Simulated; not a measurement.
# Yb2Ge4Al4, a composed functional: a self-consistent calculation at fixed positions

Program: an electronic-structure code (development build), plane waves with its own PAW datasets. The cell matches entry 1519095 of the Crystallography Open Database, at 1.048 times its volume per atom.

## Input

Lengths are in Å, energies in eV and positions fractional. Keys for the starting density, mixing and convergence are left out.

```yaml
crystal:
  lattice:
    - [8.48903611, 0.0, 0.0]
    - [-2.12225903, 3.6758603, 0.0]
    - [0.0, 0.0, 7.17982726]
  atoms:
    - { symbol: Yb, position: [0.0, 0.0, 0.0] }
    - { symbol: Yb, position: [0.5, 0.0, 0.0] }
    - { symbol: Ge, position: [0.166665, 0.66667, 0.2585] }
    - { symbol: Ge, position: [0.666665, 0.66667, 0.2585] }
    - { symbol: Ge, position: [0.333335, 0.33333, 0.7415] }
    - { symbol: Ge, position: [0.833335, 0.33333, 0.7415] }
    - { symbol: Al, position: [0.166665, 0.66667, 0.6323] }
    - { symbol: Al, position: [0.666665, 0.66667, 0.6323] }
    - { symbol: Al, position: [0.333335, 0.33333, 0.3677] }
    - { symbol: Al, position: [0.833335, 0.33333, 0.3677] }
kpoints:
  mp_grid: { grid: [3, 5, 3], shift: [0.5, 0.0, 0.5] }
magnetization:
  spin_polarized: true
scf:
  occupations: { method: fermi_dirac }
hamiltonian:
  pseudopotentials: { kind: paw }
  xc:
    exchange: { pbe: { weight: 1.0, kappa: 0.764, mu: 0.203 } }
    correlation: { pbe: 1.0 }
basis:
  ecutwfc: 420
```

## Result

- Free energy: -46833.2530 eV per cell, -4683.3253 eV per atom (its zero depends on the PAW datasets)
- Energy extrapolated to zero smearing: -46833.1566 eV per cell
- Valence electrons: 116
- k-points at the start of the run: 23
- Spin: collinear, with every site's spin moment under 0.01 μB

Electrons near each atom are the smooth valence density's integral over a sphere (radii in Å: Yb 1.40, Ge 1.40, Al 1.40). The spheres may overlap, only waves up to 11 Å⁻¹ are summed, and the values aren't ionic charges.

| Atom | Electrons |
|---|---|
| Yb 1 | 22.02 |
| Yb 2 | 22.02 |
| Ge 3 | 13.16 |
| Ge 4 | 13.16 |
| Ge 5 | 13.16 |
| Ge 6 | 13.16 |
| Al 7 | 2.05 |
| Al 8 | 2.05 |
| Al 9 | 2.05 |
| Al 10 | 2.05 |

Long-wave Fourier components of the smooth valence density, as its integral over the cell times exp(-iG·r), in electrons:

| h k l | d, Å | Re | Im |
|---|---|---|---|
| 0 0 1 | 7.180 | 35.3 | 0.00 |
| 2 0 0 | 3.676 | 13.0 | 0.00 |
| 2 -1 0 | 3.676 | 13.0 | 0.00 |
| 0 1 0 | 3.676 | 13.0 | 0.00 |
| 0 0 2 | 3.590 | -6.81 | 0.00 |
| 2 0 1 | 3.272 | 2.85 | 0.00 |
| 2 0 -1 | 3.272 | 70.0 | 0.00 |
| 2 -1 1 | 3.272 | 70.0 | 0.00 |
| 2 -1 -1 | 3.272 | 2.84 | 0.00 |
| 0 1 1 | 3.272 | 70.0 | 0.00 |
| 0 1 -1 | 3.272 | 2.85 | 0.00 |
| 2 0 2 | 2.568 | 50.0 | 0.00 |
| 2 0 -2 | 2.568 | 44.5 | 0.00 |
| 0 1 2 | 2.568 | 44.5 | 0.00 |

This state isn't known to be the ground state.
